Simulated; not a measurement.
# F6KHf2Bi, PBEsol: a self-consistent calculation at fixed positions

Program: an electronic-structure code (development build), plane waves with its own PAW datasets. The cell is a known structure type with other elements put in, then strained and with its atoms displaced. It was generated, and needn't be a real material.

## Input

Lengths are in Å, energies in eV and positions fractional. Keys for the starting density, mixing and convergence are left out.

```yaml
crystal:
  lattice:
    - [-0.050738, 4.262789, 4.324896]
    - [4.251587, -0.021851, 4.296009]
    - [4.245205, 4.227519, -0.015468]
  atoms:
    - { symbol: F, position: [0.765554, 0.232472, 0.237732] }
    - { symbol: F, position: [0.24949, 0.759869, 0.236315] }
    - { symbol: F, position: [0.250269, 0.750211, 0.736089] }
    - { symbol: F, position: [0.765425, 0.203962, 0.764702] }
    - { symbol: F, position: [0.273374, 0.224948, 0.749185] }
    - { symbol: F, position: [0.754109, 0.743828, 0.259828] }
    - { symbol: K, position: [0.526145, 0.503311, 0.497153] }
    - { symbol: Hf, position: [0.237472, 0.257513, 0.258618] }
    - { symbol: Hf, position: [0.749795, 0.77503, 0.753199] }
    - { symbol: Bi, position: [0.010257, 0.010118, 0.975037] }
kpoints:
  mp_grid: { grid: [4, 4, 4], shift: [0.0, 0.5, 0.5] }
magnetization:
  spin_polarized: false
scf:
  occupations: { method: fermi_dirac }
  lower_state_search: "off"
hamiltonian:
  pseudopotentials: { kind: paw }
  xc: pbesol
basis:
  ecutwfc: 420
```

## Result

- Free energy: -49747.6185 eV per cell, -4974.7618 eV per atom (its zero depends on the PAW datasets)
- Energy extrapolated to zero smearing: -49747.4495 eV per cell
- Valence electrons: 118
- k-points at the start of the run: 32
- Spin: not polarised

Electrons near each atom are the smooth valence density's integral over a sphere (radii in Å: F 0.96, K 1.40, Hf 1.40, Bi 1.40). The spheres may overlap, only waves up to 11 Å⁻¹ are summed, and the values aren't ionic charges.

| Atom | Electrons |
|---|---|
| F 1 | 6.72 |
| F 2 | 6.70 |
| F 3 | 6.73 |
| F 4 | 6.79 |
| F 5 | 6.72 |
| F 6 | 6.71 |
| K 7 | 8.51 |
| Hf 8 | 23.53 |
| Hf 9 | 23.52 |
| Bi 10 | 13.29 |

Long-wave Fourier components of the smooth valence density, as its integral over the cell times exp(-iG·r), in electrons:

| h k l | d, Å | Re | Im |
|---|---|---|---|
| 1 0 0 | 4.989 | 6.53 | 0.47 |
| 0 1 0 | 4.945 | 10.2 | -0.40 |
| 0 0 1 | 4.934 | 4.00 | 1.64 |
| 1 1 1 | 4.911 | 1.00 | 1.79 |
| 1 1 0 | 4.318 | -11.9 | 0.72 |
| 0 1 1 | 4.273 | -11.4 | 7.19 |
| 1 0 1 | 4.256 | -11.8 | -0.51 |
| 1 0 -1 | 3.053 | 36.8 | 1.58 |
| 1 -1 0 | 3.036 | 36.8 | 4.99 |
| 2 1 1 | 3.036 | 36.4 | -2.66 |
| 0 1 -1 | 3.026 | 37.0 | -7.04 |
| 1 2 1 | 3.022 | 35.5 | -8.61 |
| 1 1 2 | 2.995 | 36.1 | -6.97 |
| 2 1 0 | 2.611 | -1.48 | 0.17 |

This state isn't known to be the ground state.
